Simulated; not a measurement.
# Sr2B2O6Mg, PBE: a self-consistent calculation at fixed positions

Program: an electronic-structure code (development build), plane waves with its own PAW datasets. The cell is disordered. It was generated, and needn't be a real material.

## Input

Lengths are in Å, energies in eV and positions fractional. Keys for the starting density, mixing and convergence are left out.

```yaml
crystal:
  lattice:
    - [4.739022, -0.672639, -0.80874]
    - [-0.205888, 5.084239, 0.006189]
    - [0.097756, 0.173364, 5.755447]
  atoms:
    - { symbol: Sr, position: [0.454215, 0.69434, 0.754822] }
    - { symbol: Sr, position: [0.06206, 0.90169, 0.131148] }
    - { symbol: B, position: [0.587399, 0.844822, 0.327708] }
    - { symbol: B, position: [0.890006, 0.679121, 0.523722] }
    - { symbol: O, position: [0.317717, 0.384258, 0.094117] }
    - { symbol: O, position: [0.397641, 0.114245, 0.491636] }
    - { symbol: O, position: [0.180965, 0.489155, 0.367019] }
    - { symbol: O, position: [0.188946, 0.209401, 0.749611] }
    - { symbol: O, position: [0.481943, 0.150855, 0.943562] }
    - { symbol: O, position: [0.943538, 0.473232, 0.79124] }
    - { symbol: Mg, position: [0.728323, 0.304679, 0.283573] }
kpoints:
  mp_grid: { grid: [4, 4, 3], shift: [0.0, 0.5, 0.0] }
magnetization:
  spin_polarized: false
scf:
  occupations: { method: fermi_dirac }
  lower_state_search: "off"
hamiltonian:
  pseudopotentials: { kind: paw }
  xc: pbe
basis:
  ecutwfc: 420
```

## Result

- Free energy: -12715.4736 eV per cell, -1155.9521 eV per atom (its zero depends on the PAW datasets)
- Energy extrapolated to zero smearing: -12715.3973 eV per cell
- Valence electrons: 72
- k-points at the start of the run: 24
- Spin: not polarised

Electrons near each atom are the smooth valence density's integral over a sphere (radii in Å: Sr 1.40, B 1.15, O 0.95, Mg 1.40). The spheres may overlap, only waves up to 11 Å⁻¹ are summed, and the values aren't ionic charges.

| Atom | Electrons |
|---|---|
| Sr 1 | 8.17 |
| Sr 2 | 8.19 |
| B 3 | 2.42 |
| B 4 | 2.47 |
| O 5 | 5.42 |
| O 6 | 5.43 |
| O 7 | 5.44 |
| O 8 | 5.32 |
| O 9 | 5.46 |
| O 10 | 5.44 |
| Mg 11 | 9.17 |

Long-wave Fourier components of the smooth valence density, as the integral over the cell of the density times exp(-iG·r), in electrons:

| h k l | d, Å | Re | Im |
|---|---|---|---|
| 0 0 1 | 5.690 | 1.98 | -2.97 |
| 0 1 0 | 5.007 | -5.29 | -11.3 |
| 1 0 0 | 4.722 | -4.21 | -10.5 |
| 1 0 -1 | 3.938 | -4.62 | 0.14 |
| 1 -1 0 | 3.783 | -3.80 | -5.42 |
| 0 1 1 | 3.765 | -2.45 | -2.41 |
| 0 1 -1 | 3.753 | 6.23 | -0.31 |
| 1 0 1 | 3.390 | 5.42 | -4.33 |
| 1 -1 -1 | 3.346 | 9.77 | -5.09 |
| 1 1 0 | 3.169 | -6.35 | 2.79 |
| 1 -1 1 | 2.985 | 0.64 | 1.02 |
| 1 1 -1 | 2.893 | -6.84 | 15.1 |
| 0 0 2 | 2.845 | -9.89 | 4.99 |
| 1 1 1 | 2.658 | 13.8 | -7.82 |

This state isn't known to be the ground state.
